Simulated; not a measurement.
# S4FCu3, r2SCAN: a self-consistent calculation at fixed positions

Program: an electronic-structure code (development build), plane waves with its own PAW datasets. The cell is a known structure type with other elements put in, then strained and with its atoms displaced. It was generated, and needn't be a real material.

## Input

Lengths are in Å, energies in eV and positions fractional. Keys for the starting density, mixing and convergence are left out.

```yaml
crystal:
  lattice:
    - [-3.167326, 3.233648, 3.448206]
    - [3.241468, -3.298179, 3.586879]
    - [3.251142, 3.381995, -3.512737]
  atoms:
    - { symbol: S, position: [0.333778, 0.274006, 0.320785] }
    - { symbol: S, position: [0.677449, 0.990352, 0.991201] }
    - { symbol: S, position: [0.004396, 0.047059, 0.669736] }
    - { symbol: S, position: [0.967793, 0.661584, 0.012059] }
    - { symbol: F, position: [0.998751, 0.008968, 0.008724] }
    - { symbol: Cu, position: [0.009054, 0.498534, 0.511462] }
    - { symbol: Cu, position: [0.523458, 0.011119, 0.502478] }
    - { symbol: Cu, position: [0.492152, 0.478905, 0.987083] }
kpoints:
  mp_grid: { grid: [4, 4, 4], shift: [0.0, 0.5, 0.0] }
magnetization:
  spin_polarized: false
scf:
  occupations: { method: fermi_dirac }
  lower_state_search: "off"
hamiltonian:
  pseudopotentials: { kind: paw }
  xc: r2scan
basis:
  ecutwfc: 500
```

## Result

- Free energy: -24316.0887 eV per cell, -3039.5111 eV per atom (its zero depends on the PAW datasets)
- Energy extrapolated to zero smearing: -24315.9896 eV per cell
- Valence electrons: 88
- k-points at the start of the run: 32
- Spin: not polarised

Electrons near each atom are the smooth valence density's integral over a sphere (radii in Å: S 1.32, F 0.96, Cu 1.40). The spheres may overlap, only waves up to 11 Å⁻¹ are summed, and the values aren't ionic charges.

| Atom | Electrons |
|---|---|
| S 1 | 5.28 |
| S 2 | 5.30 |
| S 3 | 5.11 |
| S 4 | 5.08 |
| F 5 | 6.83 |
| Cu 6 | 17.89 |
| Cu 7 | 18.10 |
| Cu 8 | 18.00 |

Long-wave Fourier components of the smooth valence density, as its integral over the cell times exp(-iG·r), in electrons:

| h k l | d, Å | Re | Im |
|---|---|---|---|
| 0 1 -1 | 4.865 | -8.11 | 3.18 |
| 0 1 0 | 4.823 | -5.18 | -5.54 |
| 1 0 0 | 4.772 | -6.09 | 1.65 |
| 1 0 -1 | 4.717 | -6.40 | -0.50 |
| 0 0 1 | 4.693 | -6.21 | 2.35 |
| 1 -1 0 | 4.573 | -5.82 | 0.89 |
| 1 1 -1 | 3.516 | 44.6 | -1.42 |
| 1 -1 1 | 3.307 | 43.8 | -3.39 |
| 1 -1 -1 | 3.245 | 47.5 | -2.77 |
| 0 2 -1 | 2.828 | -9.65 | -2.51 |
| 1 1 0 | 2.817 | -11.4 | 10.5 |
| 1 1 -2 | 2.811 | -9.88 | 7.93 |
| 2 0 -1 | 2.749 | -10.5 | 0.62 |
| 0 1 -2 | 2.749 | -10.3 | 3.22 |

This state isn't known to be the ground state.
